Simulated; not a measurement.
# ZnPbGe2, PBE: a self-consistent calculation at fixed positions

Program: an electronic-structure code (development build), plane waves with its own PAW datasets. The cell is a known structure type with other elements put in, then strained and with its atoms displaced. It was generated, and needn't be a real material.

## Input

Lengths are in Å, energies in eV and positions fractional. Keys for the starting density, mixing and convergence are left out.

```yaml
crystal:
  lattice:
    - [-0.002938, 3.547245, 3.571199]
    - [3.582084, -0.011149, 3.57941]
    - [3.555959, 3.52933, 0.014977]
  atoms:
    - { symbol: Zn, position: [0.981164, 0.986152, 0.03317] }
    - { symbol: Pb, position: [0.472482, 0.49732, 0.531682] }
    - { symbol: Ge, position: [0.292447, 0.261555, 0.219808] }
    - { symbol: Ge, position: [0.776421, 0.772679, 0.727836] }
kpoints:
  mp_grid: { grid: [5, 4, 5], shift: [0.0, 0.0, 0.0] }
magnetization:
  spin_polarized: false
scf:
  occupations: { method: fermi_dirac }
  lower_state_search: "off"
hamiltonian:
  pseudopotentials: { kind: paw }
  xc: pbe
basis:
  ecutwfc: 420
```

## Result

- Free energy: -23813.9751 eV per cell, -5953.4938 eV per atom (its zero depends on the PAW datasets)
- Energy extrapolated to zero smearing: -23813.9449 eV per cell
- Valence electrons: 54
- k-points at the start of the run: 51
- Spin: not polarised

Electrons near each atom are the smooth valence density's integral over a sphere (radii in Å: Zn 1.40, Pb 1.40, Ge 1.40). The spheres may overlap, only waves up to 11 Å⁻¹ are summed, and the values aren't ionic charges.

| Atom | Electrons |
|---|---|
| Zn 1 | 10.99 |
| Pb 2 | 12.03 |
| Ge 3 | 12.64 |
| Ge 4 | 12.62 |

Long-wave Fourier components of the smooth valence density, as its integral over the cell times exp(-iG·r), in electrons:

| h k l | d, Å | Re | Im |
|---|---|---|---|
| 0 1 0 | 4.129 | 0.74 | 0.60 |
| 1 0 0 | 4.116 | -1.02 | -0.27 |
| 1 1 1 | 4.112 | -0.20 | 0.10 |
| 0 0 1 | 4.089 | 0.56 | -0.01 |
| 0 1 1 | 3.570 | -3.26 | -3.89 |
| 1 1 0 | 3.568 | -2.37 | 10.2 |
| 1 0 1 | 3.544 | -3.13 | 0.04 |
| 1 2 1 | 2.532 | 30.3 | -3.87 |
| 1 -1 0 | 2.526 | 30.7 | -0.68 |
| 2 1 1 | 2.517 | 29.5 | -4.44 |
| 1 0 -1 | 2.515 | 28.7 | -1.74 |
| 0 1 -1 | 2.512 | 29.7 | -1.11 |
| 1 1 2 | 2.505 | 30.4 | -2.74 |
| 0 2 1 | 2.160 | 0.52 | 0.65 |

This state isn't known to be the ground state.
